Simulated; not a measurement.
# Sb2I6, r2SCAN: a self-consistent calculation at fixed positions

Program: an electronic-structure code (development build), plane waves with its own PAW datasets. The cell is a crystal's, with a point defect. It was generated, and needn't be a real material. It carries a charge of +2 e.

## Input

Lengths are in Å, energies in eV and positions fractional. Keys for the starting density, mixing and convergence are left out.

```yaml
crystal:
  lattice:
    - [3.706972, 6.429255, -0.000803]
    - [-3.705497, 6.428403, 0.00143]
    - [-0.002572, -4.285549, 6.888885]
  atoms:
    - { symbol: Sb, position: [0.19231, 0.172994, 0.56182] }
    - { symbol: I, position: [0.804624, 0.827066, 0.43294] }
    - { symbol: I, position: [0.427547, 0.079203, 0.246132] }
    - { symbol: I, position: [0.727363, 0.421993, 0.238093] }
    - { symbol: Sb, position: [0.074488, 0.760604, 0.235884] }
    - { symbol: I, position: [0.591978, 0.911628, 0.748388] }
    - { symbol: I, position: [0.254891, 0.551567, 0.75787] }
    - { symbol: I, position: [0.916253, 0.237622, 0.718764] }
kpoints:
  mp_grid: { grid: [3, 3, 3], shift: [0.5, 0.5, 0.5] }
magnetization:
  spin_polarized: false
scf:
  occupations: { method: fermi_dirac }
  lower_state_search: "off"
hamiltonian:
  pseudopotentials: { kind: paw }
  xc: r2scan
total_charge: 2
basis:
  ecutwfc: 500
```

## Result

- Free energy: -58175.2415 eV per cell, -7271.9052 eV per atom (its zero depends on the PAW datasets)
- Energy extrapolated to zero smearing: -58175.1393 eV per cell
- Valence electrons: 130
- k-points at the start of the run: 14
- Spin: not polarised

Electrons near each atom are the smooth valence density's integral over a sphere (radii in Å: Sb 1.40, I 1.40). The spheres may overlap, only waves up to 11 Å⁻¹ are summed, and the values aren't ionic charges.

| Atom | Electrons |
|---|---|
| Sb 1 | 12.95 |
| I 2 | 14.89 |
| I 3 | 14.96 |
| I 4 | 14.91 |
| Sb 5 | 12.71 |
| I 6 | 14.98 |
| I 7 | 14.98 |
| I 8 | 15.02 |

Long-wave Fourier components of the smooth valence density, as the integral over the cell of the density times exp(-iG·r), in electrons:

| h k l | d, Å | Re | Im |
|---|---|---|---|
| 0 0 1 | 6.889 | -25.5 | 0.73 |
| 1 1 -1 | 6.138 | 10.9 | 3.31 |
| 0 1 0 | 6.133 | 13.1 | -1.88 |
| 1 0 0 | 6.132 | 5.32 | 4.89 |
| 1 1 0 | 5.459 | -18.2 | 2.69 |
| 1 0 -1 | 5.456 | -21.4 | -6.32 |
| 0 1 -1 | 5.452 | -22.4 | 3.59 |
| 1 1 -2 | 4.027 | 8.10 | 2.76 |
| 0 1 1 | 4.027 | -2.57 | 0.43 |
| 1 0 1 | 4.025 | 1.20 | 0.07 |
| 2 1 -1 | 3.711 | -12.5 | -1.33 |
| 1 2 -1 | 3.710 | -18.0 | -0.83 |
| 1 -1 0 | 3.706 | -6.67 | 2.91 |
| 1 1 1 | 3.477 | 16.6 | 0.87 |

This state isn't known to be the ground state.
